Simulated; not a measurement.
# I4Ca2, a composed functional: a self-consistent calculation at fixed positions

Program: an electronic-structure code (development build), plane waves with its own PAW datasets. The cell is a known structure type with other elements put in, then strained and with its atoms displaced. It was generated, and needn't be a real material.

## Input

Lengths are in Å, energies in eV and positions fractional. Keys for the starting density, mixing and convergence are left out.

```yaml
crystal:
  lattice:
    - [7.164312, 0.134822, 0.039565]
    - [0.140699, 7.421157, 0.097227]
    - [0.026092, 0.061441, 4.619743]
  atoms:
    - { symbol: I, position: [0.270356, 0.318442, 0.999155] }
    - { symbol: I, position: [0.725397, 0.678099, 0.967482] }
    - { symbol: I, position: [0.773912, 0.178977, 0.505102] }
    - { symbol: I, position: [0.214356, 0.826027, 0.493244] }
    - { symbol: Ca, position: [0.011621, 0.011307, 0.997553] }
    - { symbol: Ca, position: [0.506413, 0.499167, 0.482385] }
kpoints:
  mp_grid: { grid: [3, 3, 4], shift: [0.0, 0.5, 0.5] }
magnetization:
  spin_polarized: false
scf:
  occupations: { method: fermi_dirac }
  lower_state_search: "off"
hamiltonian:
  pseudopotentials: { kind: paw }
  xc: { exchange: { rpbe: 0.55, pbe: 0.45 }, correlation: pbe }
basis:
  ecutwfc: 420
```

## Result

- Free energy: -33719.6465 eV per cell, -5619.9411 eV per atom (its zero depends on the PAW datasets)
- Energy extrapolated to zero smearing: -33719.6465 eV per cell
- Valence electrons: 88
- k-points at the start of the run: 18
- Spin: not polarised

Electrons near each atom are the smooth valence density's integral over a sphere (radii in Å: I 1.40, Ca 1.40). The spheres may overlap, only waves up to 11 Å⁻¹ are summed, and the values aren't ionic charges.

| Atom | Electrons |
|---|---|
| I 1 | 15.17 |
| I 2 | 15.16 |
| I 3 | 15.18 |
| I 4 | 15.18 |
| Ca 5 | 8.40 |
| Ca 6 | 8.36 |

Long-wave Fourier components of the smooth valence density, as its integral over the cell times exp(-iG·r), in electrons:

| h k l | d, Å | Re | Im |
|---|---|---|---|
| 0 1 0 | 7.415 | 0.56 | -1.02 |
| 1 0 0 | 7.160 | 1.37 | -0.11 |
| 1 1 0 | 5.250 | 18.9 | -1.42 |
| 1 -1 0 | 5.057 | 19.6 | -1.48 |
| 0 0 1 | 4.618 | -0.21 | 1.96 |
| 0 1 1 | 3.967 | -9.50 | -0.97 |
| 1 0 1 | 3.900 | 1.99 | -0.85 |
| 0 1 -1 | 3.875 | -6.65 | -0.26 |
| 1 0 -1 | 3.863 | 8.48 | -1.62 |
| 0 2 0 | 3.708 | -16.5 | -0.73 |
| 2 0 0 | 3.580 | -31.2 | -3.67 |
| 1 1 1 | 3.514 | -40.0 | -4.18 |
| 1 -1 -1 | 3.428 | 39.2 | -0.38 |
| 1 1 -1 | 3.424 | -41.3 | 1.16 |

This state isn't known to be the ground state.
